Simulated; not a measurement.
# La2O2S, a composed functional: a self-consistent calculation at fixed positions

Program: an electronic-structure code (development build), plane waves with its own PAW datasets. The cell is a known structure type with other elements put in, at an estimated volume. It was generated, and needn't be a real material.

## Input

Lengths are in Å, energies in eV and positions fractional. Keys for the starting density, mixing and convergence are left out.

```yaml
crystal:
  lattice:
    - [1.999922, 3.463963, 0.0]
    - [-1.999922, 3.463963, 0.0]
    - [0.0, 0.0, 7.0012]
  atoms:
    - { symbol: La, position: [0.3333, 0.3334, 0.29] }
    - { symbol: La, position: [0.6667, 0.6666, 0.71] }
    - { symbol: O, position: [0.3333, 0.3334, 0.62] }
    - { symbol: O, position: [0.6667, 0.6666, 0.38] }
    - { symbol: S, position: [0.0, 0.0, 0.0] }
kpoints:
  mp_grid: { grid: [3, 3, 2], shift: [0, 0, 0] }
magnetization:
  spin_polarized: false
scf:
  occupations: { method: gaussian, width: 0.0112 }
hamiltonian:
  pseudopotentials: { kind: paw }
  xc: { preset: r2scan0, exx: 0.386 }
basis:
  ecutwfc: 500
```

## Result

The hybrid ran on the mesh above. Its free energy and density were then corrected to a 5×5×3 mesh, by adding the change that an r2SCAN run showed between the two meshes.

- Free energy: -14582.8810 eV per cell, -2916.5762 eV per atom (its zero depends on the PAW datasets)
- Valence electrons: 40
- k-points at the start of the run: 8
- Spin: not polarised

Electrons near each atom are the smooth valence density's integral over a sphere (radii in Å: La 1.40, O 0.95, S 1.32). The spheres may overlap, only waves up to 11 Å⁻¹ are summed, and the values aren't ionic charges.

| Atom | Electrons |
|---|---|
| La 1 | 8.20 |
| La 2 | 8.20 |
| O 3 | 5.80 |
| O 4 | 5.80 |
| S 5 | 5.43 |

Long-wave Fourier components of the smooth valence density, as its integral over the cell times exp(-iG·r), in electrons:

| h k l | d, Å | Re | Im |
|---|---|---|---|
| 0 0 1 | 7.001 | -7.45 | 0.00 |
| 0 0 2 | 3.501 | -4.73 | 0.00 |
| 0 1 0 | 3.464 | -6.72 | 0.00 |
| 1 0 0 | 3.464 | -6.71 | 0.00 |
| 1 1 0 | 3.464 | -6.71 | 0.00 |
| 0 1 1 | 3.105 | 5.97 | 0.00 |
| 0 1 -1 | 3.105 | 8.96 | 0.00 |
| 1 0 1 | 3.105 | 5.97 | 0.00 |
| 1 0 -1 | 3.105 | 8.94 | 0.00 |
| 1 1 1 | 3.105 | 8.94 | 0.00 |
| 1 1 -1 | 3.105 | 5.97 | 0.00 |
| 0 1 2 | 2.462 | -0.74 | 0.00 |
| 0 1 -2 | 2.462 | 8.36 | 0.00 |
| 1 0 2 | 2.462 | -0.75 | 0.00 |

This state isn't known to be the ground state.
